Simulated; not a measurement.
# Er2Cs2Se6Zn2, LDA: a self-consistent calculation at fixed positions

Program: an electronic-structure code (development build), plane waves with its own PAW datasets. The cell is disordered. It was generated, and needn't be a real material.

## Input

Lengths are in Å, energies in eV and positions fractional. Keys for the starting density, mixing and convergence are left out.

```yaml
crystal:
  lattice:
    - [7.488698, -0.467432, -2.214061]
    - [-0.029019, 7.011337, -0.018301]
    - [-1.43996, 1.104644, 7.877544]
  atoms:
    - { symbol: Er, position: [0.515645, 0.739204, 0.403755] }
    - { symbol: Er, position: [0.136151, 0.326553, 0.72995] }
    - { symbol: Cs, position: [0.648438, 0.148191, 0.729405] }
    - { symbol: Cs, position: [0.077765, 0.064234, 0.301679] }
    - { symbol: Se, position: [0.172936, 0.815719, 0.005811] }
    - { symbol: Se, position: [0.835516, 0.714122, 0.006995] }
    - { symbol: Se, position: [0.470092, 0.621435, 0.770704] }
    - { symbol: Se, position: [0.886231, 0.611131, 0.373674] }
    - { symbol: Se, position: [0.467424, 0.061866, 0.057052] }
    - { symbol: Se, position: [0.946643, 0.841748, 0.637736] }
    - { symbol: Zn, position: [0.689361, 0.382621, 0.10038] }
    - { symbol: Zn, position: [0.445873, 0.335122, 0.256074] }
kpoints:
  mp_grid: { grid: [3, 3, 3], shift: [0.5, 0.0, 0.0] }
magnetization:
  spin_polarized: false
scf:
  occupations: { method: gaussian, width: 0.2049 }
  lower_state_search: "off"
hamiltonian:
  pseudopotentials: { kind: paw }
  xc: lda
basis:
  ecutwfc: 420
```

## Result

- Free energy: -73529.5874 eV per cell, -6127.4656 eV per atom (its zero depends on the PAW datasets)
- Energy extrapolated to zero smearing: -73529.0962 eV per cell
- Valence electrons: 182
- k-points at the start of the run: 14
- Spin: not polarised

Electrons near each atom are the smooth valence density's integral over a sphere (radii in Å: Er 1.40, Cs 1.40, Se 1.40, Zn 1.40). The spheres may overlap, only waves up to 11 Å⁻¹ are summed, and the values aren't ionic charges.

| Atom | Electrons |
|---|---|
| Er 1 | 19.92 |
| Er 2 | 19.90 |
| Cs 3 | 6.68 |
| Cs 4 | 6.68 |
| Se 5 | 14.88 |
| Se 6 | 14.83 |
| Se 7 | 14.88 |
| Se 8 | 14.87 |
| Se 9 | 14.91 |
| Se 10 | 14.88 |
| Zn 11 | 11.09 |
| Zn 12 | 11.03 |

Long-wave Fourier components of the smooth valence density, as its integral over the cell times exp(-iG·r), in electrons:

| h k l | d, Å | Re | Im |
|---|---|---|---|
| 0 0 1 | 7.149 | 11.8 | 0.11 |
| 1 0 0 | 6.968 | -8.84 | 4.31 |
| 0 1 0 | 6.947 | -11.3 | 31.4 |
| 1 0 -1 | 6.734 | -22.2 | -24.1 |
| 0 1 1 | 5.309 | 13.1 | -9.25 |
| 1 -1 -1 | 5.138 | 15.8 | -45.3 |
| 1 -1 0 | 4.925 | 20.7 | -20.2 |
| 1 1 0 | 4.915 | -13.4 | -2.32 |
| 0 1 -1 | 4.709 | 6.64 | -7.57 |
| 1 1 -1 | 4.580 | 15.0 | 8.03 |
| 1 0 1 | 4.143 | 7.54 | 14.9 |
| 1 0 -2 | 3.995 | 2.64 | 27.3 |
| 2 0 -1 | 3.901 | -45.7 | -2.39 |
| 1 -1 -2 | 3.684 | -4.47 | -41.9 |

This state isn't known to be the ground state.
